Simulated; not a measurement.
# Sn12Ni4Sr4, r2SCAN: a self-consistent calculation at fixed positions

Program: an electronic-structure code (development build), plane waves with its own PAW datasets. The cell is strained, with displaced atoms. It was generated, and needn't be a real material.

## Input

Lengths are in Å, energies in eV and positions fractional. Keys for the starting density, mixing and convergence are left out.

```yaml
crystal:
  lattice:
    - [2.194289, 2.423177, 5.612735]
    - [7.02747, -2.686257, -5.691817]
    - [2.153511, 6.938832, -5.450896]
  atoms:
    - { symbol: Sn, position: [0.191367, 0.053432, 0.656808] }
    - { symbol: Sn, position: [0.678105, 0.581227, 0.629141] }
    - { symbol: Sn, position: [0.953183, 0.302232, 0.11342] }
    - { symbol: Sn, position: [0.449639, 0.817639, 0.124299] }
    - { symbol: Sn, position: [0.548482, 0.156571, 0.883836] }
    - { symbol: Sn, position: [0.074212, 0.68126, 0.891065] }
    - { symbol: Sn, position: [0.278325, 0.430319, 0.38781] }
    - { symbol: Sn, position: [0.807391, 0.961611, 0.382927] }
    - { symbol: Sn, position: [0.259799, 0.120356, 0.28292] }
    - { symbol: Sn, position: [0.812886, 0.665042, 0.279812] }
    - { symbol: Sn, position: [0.020015, 0.377666, 0.767283] }
    - { symbol: Sn, position: [0.539904, 0.883703, 0.795832] }
    - { symbol: Ni, position: [0.565507, 0.072129, 0.186913] }
    - { symbol: Ni, position: [0.073358, 0.594928, 0.16033] }
    - { symbol: Ni, position: [0.316685, 0.348971, 0.637649] }
    - { symbol: Ni, position: [0.83034, 0.826808, 0.663609] }
    - { symbol: Sr, position: [0.018038, 0.990051, 0.987314] }
    - { symbol: Sr, position: [0.498617, 0.513525, 0.982927] }
    - { symbol: Sr, position: [0.744754, 0.232878, 0.484459] }
    - { symbol: Sr, position: [0.252519, 0.743325, 0.51098] }
kpoints:
  mp_grid: { grid: [3, 2, 2], shift: [0.5, 0.0, 0.5] }
magnetization:
  spin_polarized: false
scf:
  occupations: { method: fermi_dirac }
  lower_state_search: "off"
hamiltonian:
  pseudopotentials: { kind: paw }
  xc: r2scan
basis:
  ecutwfc: 500
```

## Result

- Free energy: -110071.0949 eV per cell, -5503.5547 eV per atom (its zero depends on the PAW datasets)
- Energy extrapolated to zero smearing: -110070.9882 eV per cell
- Valence electrons: 280
- k-points at the start of the run: 6
- Spin: not polarised

Electrons near each atom are the smooth valence density's integral over a sphere (radii in Å: Sn 1.40, Ni 1.38, Sr 1.40). The spheres may overlap, only waves up to 11 Å⁻¹ are summed, and the values aren't ionic charges.

| Atom | Electrons |
|---|---|
| Sn 1 | 12.36 |
| Sn 2 | 12.40 |
| Sn 3 | 12.27 |
| Sn 4 | 12.37 |
| Sn 5 | 12.30 |
| Sn 6 | 12.37 |
| Sn 7 | 12.46 |
| Sn 8 | 12.40 |
| Sn 9 | 12.35 |
| Sn 10 | 12.29 |
| Sn 11 | 12.30 |
| Sn 12 | 12.39 |
| Ni 13 | 17.86 |
| Ni 14 | 17.84 |
| Ni 15 | 17.99 |
| Ni 16 | 17.95 |
| Sr 17 | 8.08 |
| Sr 18 | 8.02 |
| Sr 19 | 8.04 |
| Sr 20 | 8.05 |

Long-wave Fourier components of the smooth valence density, as the integral over the cell of the density times exp(-iG·r), in electrons:

| h k l | d, Å | Re | Im |
|---|---|---|---|
| 0 0 1 | 8.596 | -1.15 | 0.98 |
| 0 1 0 | 8.372 | 7.59 | 6.83 |
| 0 1 1 | 7.106 | 1.30 | 1.29 |
| 1 0 0 | 6.015 | 5.23 | -4.81 |
| 1 -1 0 | 5.971 | -2.08 | 8.10 |
| 1 -1 -1 | 5.578 | -60.6 | -32.4 |
| 0 1 -1 | 5.285 | 5.40 | 9.81 |
| 1 0 -1 | 5.017 | -0.02 | 0.96 |
| 1 0 1 | 4.844 | 0.23 | -2.61 |
| 1 -1 1 | 4.427 | -48.0 | 31.2 |
| 0 1 2 | 4.368 | -6.55 | 6.37 |
| 1 -2 -1 | 4.340 | -4.08 | 2.68 |
| 0 0 2 | 4.298 | -37.6 | -35.5 |
| 0 2 1 | 4.279 | -42.7 | -36.7 |

This state isn't known to be the ground state. Spin polarisation was switched off, and a magnetic state may lie much lower.
